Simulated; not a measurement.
# V2As4, a composed functional: a self-consistent calculation at fixed positions

Program: an electronic-structure code (development build), plane waves with its own PAW datasets. The cell is a known structure type with other elements put in, at an estimated volume. It was generated, and needn't be a real material.

## Input

Lengths are in Å, energies in eV and positions fractional. Keys for the starting density, mixing and convergence are left out.

```yaml
crystal:
  lattice:
    - [5.398511, 0.0, 0.0]
    - [0.0, 6.149921, 0.0]
    - [0.0, 0.0, 2.952427]
  atoms:
    - { symbol: V, position: [0.0, 0.0, 0.0], spin: 2.0 }
    - { symbol: V, position: [0.5, 0.5, 0.5], spin: 2.0 }
    - { symbol: As, position: [0.17, 0.3666, 0.0] }
    - { symbol: As, position: [0.83, 0.6334, 0.0] }
    - { symbol: As, position: [0.67, 0.1334, 0.5] }
    - { symbol: As, position: [0.33, 0.8666, 0.5] }
kpoints:
  mp_grid: { grid: [4, 3, 6], shift: [0, 0, 0] }
magnetization:
  spin_polarized: true
scf:
  occupations: { method: fermi_dirac }
hamiltonian:
  pseudopotentials: { kind: paw }
  xc:
    exchange: pbe
    correlation: pbe
    exx: { coeff: 0.274, omega: 0.138 }
basis:
  ecutwfc: 420
```

## Result

- Free energy: -25253.1464 eV per cell, -4208.8577 eV per atom (its zero depends on the PAW datasets)
- Energy extrapolated to zero smearing: -25253.1317 eV per cell
- Valence electrons: 86
- k-points at the start of the run: 24
- Spin: collinear
- Total spin moment of the cell: about 5.0 μB

Electrons near each atom are the smooth valence density's integral over a sphere (radii in Å: V 1.40, As 1.40). The spheres may overlap, only waves up to 11 Å⁻¹ are summed, and the values aren't ionic charges. The spin moments are the program's own, from other spheres that don't overlap.

| Atom | Electrons | Spin moment, μB |
|---|---|---|
| V 1 | 12.61 | 2.06 |
| V 2 | 12.57 | 1.81 |
| As 3 | 14.31 | -0.01 |
| As 4 | 14.31 | -0.01 |
| As 5 | 14.31 | 0.00 |
| As 6 | 14.31 | 0.00 |

Long-wave Fourier components of the smooth valence density, as its integral over the cell times exp(-iG·r), in electrons:

| h k l | d, Å | Re | Im |
|---|---|---|---|
| 0 1 0 | 6.150 | 0.03 | 0.00 |
| 1 0 0 | 5.399 | 0.03 | 0.00 |
| 1 1 0 | 4.057 | 4.78 | 0.00 |
| 1 -1 0 | 4.057 | 4.81 | 0.00 |
| 0 2 0 | 3.075 | 12.6 | 0.00 |
| 0 0 1 | 2.952 | 0.03 | 0.00 |
| 2 0 0 | 2.699 | -4.72 | 0.00 |
| 1 2 0 | 2.672 | 32.2 | 0.00 |
| 1 -2 0 | 2.672 | -32.2 | 0.00 |
| 0 1 1 | 2.662 | -9.47 | 0.00 |
| 0 1 -1 | 2.662 | -9.47 | 0.00 |
| 1 0 1 | 2.590 | 32.4 | 0.00 |
| 1 0 -1 | 2.590 | 32.4 | 0.00 |
| 2 1 0 | 2.472 | -21.8 | 0.00 |

This state isn't known to be the ground state.
